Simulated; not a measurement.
# Co3B2Ce, PBE: a self-consistent calculation at fixed positions

Program: an electronic-structure code (development build), plane waves with its own PAW datasets. The cell is strained, with displaced atoms. It was generated, and needn't be a real material.

## Input

Lengths are in Å, energies in eV and positions fractional. Keys for the starting density, mixing and convergence are left out.

```yaml
crystal:
  lattice:
    - [5.14140894, -0.02585203, -0.00075743]
    - [-2.59309296, 4.59825057, 0.03248634]
    - [-0.00045467, 0.02225509, 3.01927915]
  atoms:
    - { symbol: Co, position: [0.5006208, 0.00026739, 0.5023548] }
    - { symbol: Co, position: [0.50318343, 0.50364869, 0.51700754] }
    - { symbol: Co, position: [0.99262752, 0.49255146, 0.48714487] }
    - { symbol: B, position: [0.32749002, 0.66739511, 0.99007109] }
    - { symbol: B, position: [0.66981361, 0.33998314, 0.00079227] }
    - { symbol: Ce, position: [0.00321491, 0.00365145, 0.99137512] }
kpoints:
  mp_grid: { grid: [4, 4, 6], shift: [0.5, 0.5, 0.0] }
magnetization:
  spin_polarized: false
scf:
  occupations: { method: fermi_dirac }
  lower_state_search: "off"
hamiltonian:
  pseudopotentials: { kind: paw }
  xc: pbe
basis:
  ecutwfc: 420
```

## Result

- Free energy: -22268.6047 eV per cell, -3711.4341 eV per atom (its zero depends on the PAW datasets)
- Energy extrapolated to zero smearing: -22268.5321 eV per cell
- Valence electrons: 69
- k-points at the start of the run: 48
- Spin: not polarised

Electrons near each atom are the smooth valence density's integral over a sphere (radii in Å: Co 1.39, B 1.15, Ce 1.40). The spheres may overlap, only waves up to 11 Å⁻¹ are summed, and the values aren't ionic charges.

| Atom | Electrons |
|---|---|
| Co 1 | 17.09 |
| Co 2 | 17.15 |
| Co 3 | 17.22 |
| B 4 | 2.86 |
| B 5 | 2.89 |
| Ce 6 | 9.50 |

Long-wave Fourier components of the smooth valence density, as its integral over the cell times exp(-iG·r), in electrons:

| h k l | d, Å | Re | Im |
|---|---|---|---|
| 0 1 0 | 4.585 | -9.29 | -0.51 |
| 1 -1 0 | 4.503 | -9.28 | 0.03 |
| 1 0 0 | 4.466 | -9.16 | 0.87 |
| 0 0 1 | 3.019 | -30.4 | 0.86 |
| 1 -2 0 | 2.639 | -6.17 | -0.63 |
| 1 1 0 | 2.616 | -6.17 | -1.71 |
| 2 -1 0 | 2.571 | -6.27 | -0.38 |
| 0 1 1 | 2.538 | 13.4 | 0.25 |
| 1 -1 -1 | 2.516 | 13.6 | -2.21 |
| 1 0 1 | 2.509 | 13.6 | -3.04 |
| 0 1 -1 | 2.505 | 13.5 | 0.23 |
| 1 -1 1 | 2.499 | 13.4 | 2.02 |
| 1 0 -1 | 2.493 | 13.4 | 1.31 |
| 0 2 0 | 2.292 | 33.6 | 0.41 |

This state isn't known to be the ground state.
